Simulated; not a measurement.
# KAlIr2O8, r2SCAN with spin-orbit coupling: a self-consistent calculation at fixed positions

Program: an electronic-structure code (development build), plane waves with its own PAW datasets. The cell is a known structure type with other elements put in, at an estimated volume. It was generated, and needn't be a real material.

## Input

Lengths are in Å, energies in eV and positions fractional. Keys for the starting density, mixing and convergence are left out.

```yaml
crystal:
  lattice:
    - [4.619556, 0.0, 0.0]
    - [-2.309778, 4.000657, 0.0]
    - [0.0, 0.0, 7.813784]
  atoms:
    - { symbol: K, position: [0.0, 0.0, 0.0] }
    - { symbol: Al, position: [0.0, 0.0, 0.5] }
    - { symbol: Ir, position: [0.3333, 0.6667, 0.222] }
    - { symbol: Ir, position: [0.6667, 0.3333, 0.778] }
    - { symbol: O, position: [0.3333, 0.6667, 0.016] }
    - { symbol: O, position: [0.6667, 0.3333, 0.984] }
    - { symbol: O, position: [0.328, 0.344, 0.317] }
    - { symbol: O, position: [0.656, 0.984, 0.317] }
    - { symbol: O, position: [0.016, 0.672, 0.317] }
    - { symbol: O, position: [0.344, 0.328, 0.683] }
    - { symbol: O, position: [0.984, 0.656, 0.683] }
    - { symbol: O, position: [0.672, 0.016, 0.683] }
kpoints:
  mp_grid: { grid: [5, 5, 3], shift: [0.0, 0.0, 0.0] }
magnetization:
  noncollinear: true
  spin_orbit: true
scf:
  occupations: { method: fermi_dirac }
hamiltonian:
  pseudopotentials: { kind: paw_fr }
  xc: r2scan
basis:
  ecutwfc: 500
```

## Result

- Free energy: -30462.1575 eV per cell, -2538.5131 eV per atom (its zero depends on the PAW datasets)
- Energy extrapolated to zero smearing: -30462.0216 eV per cell
- Valence electrons: 94
- k-points at the start of the run: 24
- Spin: spinor wavefunctions, with every site's spin moment under 0.01 μB

Electrons near each atom are the smooth valence density's integral over a sphere (radii in Å: K 1.40, Al 1.40, Ir 1.40, O 0.95). The spheres may overlap, only waves up to 11 Å⁻¹ are summed, and the values aren't ionic charges.

| Atom | Electrons |
|---|---|
| K 1 | 7.96 |
| Al 2 | 2.13 |
| Ir 3 | 19.24 |
| Ir 4 | 19.24 |
| O 5 | 6.02 |
| O 6 | 6.02 |
| O 7 | 5.95 |
| O 8 | 5.95 |
| O 9 | 5.95 |
| O 10 | 5.95 |
| O 11 | 5.95 |
| O 12 | 5.95 |

Long-wave Fourier components of the smooth valence density, as its integral over the cell times exp(-iG·r), in electrons:

| h k l | d, Å | Re | Im |
|---|---|---|---|
| 0 0 1 | 7.814 | 8.44 | 0.00 |
| 0 1 0 | 4.001 | -10.3 | 0.00 |
| 1 0 0 | 4.001 | -10.3 | 0.00 |
| 1 -1 0 | 4.001 | -10.3 | 0.00 |
| 0 0 2 | 3.907 | -25.6 | 0.00 |
| 0 1 1 | 3.561 | 19.4 | 0.00 |
| 0 1 -1 | 3.561 | -22.6 | 0.00 |
| 1 0 1 | 3.561 | -22.6 | 0.00 |
| 1 0 -1 | 3.561 | 19.4 | 0.00 |
| 1 -1 1 | 3.561 | 19.4 | 0.00 |
| 1 -1 -1 | 3.561 | -22.6 | 0.00 |
| 0 1 2 | 2.795 | 15.4 | 0.00 |
| 0 1 -2 | 2.795 | 3.36 | 0.00 |
| 1 0 2 | 2.795 | 3.36 | 0.00 |

A later search on this cell and these settings reached a state 4.4 meV per atom lower, so the state above isn't the ground state.
